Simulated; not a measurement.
# Se2PrRb, a composed functional: a self-consistent calculation at fixed positions

Program: an electronic-structure code (development build), plane waves with its own PAW datasets. The cell is a known structure type with other elements put in, at an estimated volume. It was generated, and needn't be a real material.

## Input

Lengths are in Å, energies in eV and positions fractional. Keys for the starting density, mixing and convergence are left out.

```yaml
crystal:
  lattice:
    - [4.197715, 0.0, 0.0]
    - [-2.098858, 3.635333, 0.0]
    - [0.0, -2.423552, 8.001551]
  atoms:
    - { symbol: Se, position: [0.23179, 0.46358, 0.69537] }
    - { symbol: Se, position: [0.76821, 0.53642, 0.30463] }
    - { symbol: Pr, position: [0.5, 0.0, 0.5], spin: 2.0 }
    - { symbol: Rb, position: [0.0, 0.0, 0.0] }
kpoints:
  mp_grid: { grid: [3, 3, 1], shift: [0, 0, 0] }
magnetization:
  spin_polarized: true
scf:
  occupations: { method: fermi_dirac }
hamiltonian:
  pseudopotentials: { kind: paw }
  xc: { exchange: pbesol, correlation: pbesol, exx: { coeff: 0.057 } }
basis:
  ecutwfc: 420
```

## Result

The hybrid ran on the mesh above. Its free energy and density were then corrected to a 5×5×3 mesh, by adding the change that a PBEsol run showed between the two meshes.

- Free energy: -20930.2468 eV per cell, -5232.5617 eV per atom (its zero depends on the PAW datasets)
- Valence electrons: 54
- Spin: collinear
- Total spin moment of the cell: about 2.0 μB

Electrons near each atom are the smooth valence density's integral over a sphere (radii in Å: Se 1.40, Pr 1.40, Rb 1.40). The spheres may overlap, only waves up to 11 Å⁻¹ are summed, and the values aren't ionic charges. The spin moments are the program's own, from other spheres that don't overlap.

| Atom | Electrons | Spin moment, μB |
|---|---|---|
| Se 1 | 15.15 | -0.03 |
| Se 2 | 15.15 | -0.03 |
| Pr 3 | 10.43 | 1.99 |
| Rb 4 | 7.43 | 0.00 |

Long-wave Fourier components of the smooth valence density, as its integral over the cell times exp(-iG·r), in electrons:

| h k l | d, Å | Re | Im |
|---|---|---|---|
| 0 0 1 | 8.002 | -13.7 | 0.00 |
| 0 0 2 | 4.001 | -6.57 | 0.00 |
| 0 1 -1 | 3.594 | 0.95 | 0.00 |
| 1 0 0 | 3.594 | 0.95 | 0.00 |
| 1 -1 0 | 3.594 | 0.95 | 0.00 |
| 0 1 0 | 3.479 | -11.6 | 0.00 |
| 1 0 -1 | 3.479 | -11.6 | 0.00 |
| 1 -1 1 | 3.479 | -11.6 | 0.00 |
| 0 1 -2 | 3.109 | 30.4 | 0.00 |
| 1 0 1 | 3.109 | 30.4 | 0.00 |
| 1 -1 -1 | 3.109 | 30.4 | 0.00 |
| 0 1 1 | 2.898 | 10.2 | 0.00 |
| 1 -1 2 | 2.898 | 10.2 | 0.00 |
| 1 0 -2 | 2.898 | 10.2 | 0.00 |

This state isn't known to be the ground state. An open f shell has many self-consistent states, and a run often ends in a higher one.
